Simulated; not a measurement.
# PLiS4Zn, PBE: a self-consistent calculation at fixed positions

Program: an electronic-structure code (development build), plane waves with its own PAW datasets. The cell is strained, with displaced atoms. It was generated, and needn't be a real material.

## Input

Lengths are in Å, energies in eV and positions fractional. Keys for the starting density, mixing and convergence are left out.

```yaml
crystal:
  lattice:
    - [0.050812, 5.486652, -0.037414]
    - [5.522415, 0.050812, 0.041298]
    - [2.754535, 2.797793, -4.308264]
  atoms:
    - { symbol: P, position: [0.768668, 0.255706, 0.500802] }
    - { symbol: Li, position: [0.494227, 0.4685, 0.019461] }
    - { symbol: S, position: [0.427779, 0.952354, 0.71217] }
    - { symbol: S, position: [0.043214, 0.118179, 0.291374] }
    - { symbol: S, position: [0.8435, 0.327835, 0.768377] }
    - { symbol: S, position: [0.656389, 0.607929, 0.254479] }
    - { symbol: Zn, position: [0.005405, 0.001131, 0.999887] }
kpoints:
  mp_grid: { grid: [4, 4, 4], shift: [0.5, 0.5, 0.0] }
magnetization:
  spin_polarized: false
scf:
  occupations: { method: methfessel_paxton, width: 0.014 }
  lower_state_search: "off"
hamiltonian:
  pseudopotentials: { kind: paw }
  xc: pbe
basis:
  ecutwfc: 420
```

## Result

- Free energy: -7890.5527 eV per cell, -1127.2218 eV per atom (its zero depends on the PAW datasets)
- Energy extrapolated to zero smearing: -7890.5527 eV per cell
- Valence electrons: 44
- k-points at the start of the run: 32
- Spin: not polarised

Electrons near each atom are the smooth valence density's integral over a sphere (radii in Å: P 1.39, Li 1.40, S 1.32, Zn 1.40). The spheres may overlap, only waves up to 11 Å⁻¹ are summed, and the values aren't ionic charges.

| Atom | Electrons |
|---|---|
| P 1 | 6.20 |
| Li 2 | 3.11 |
| S 3 | 5.72 |
| S 4 | 5.87 |
| S 5 | 5.69 |
| S 6 | 5.53 |
| Zn 7 | 11.98 |

Long-wave Fourier components of the smooth valence density, as the integral over the cell of the density times exp(-iG·r), in electrons:

| h k l | d, Å | Re | Im |
|---|---|---|---|
| 0 1 0 | 4.681 | 9.60 | -6.34 |
| 1 0 1 | 4.657 | 8.32 | -5.11 |
| 0 1 1 | 4.618 | 8.35 | 5.02 |
| 1 0 0 | 4.599 | 8.30 | 6.70 |
| 0 0 1 | 4.309 | 7.42 | -0.22 |
| 1 1 1 | 3.928 | 8.34 | -1.06 |
| 1 -1 0 | 3.856 | 8.49 | -0.03 |
| 1 1 0 | 2.904 | 11.9 | -8.64 |
| 1 -1 1 | 2.903 | 11.7 | -10.5 |
| 1 1 2 | 2.902 | 12.1 | 9.21 |
| 1 -1 -1 | 2.845 | 10.6 | 8.42 |
| 0 2 1 | 2.761 | 2.97 | 0.82 |
| 2 0 1 | 2.743 | 3.28 | -1.27 |
| 0 1 -1 | 2.564 | 4.12 | -0.63 |

This state isn't known to be the ground state.
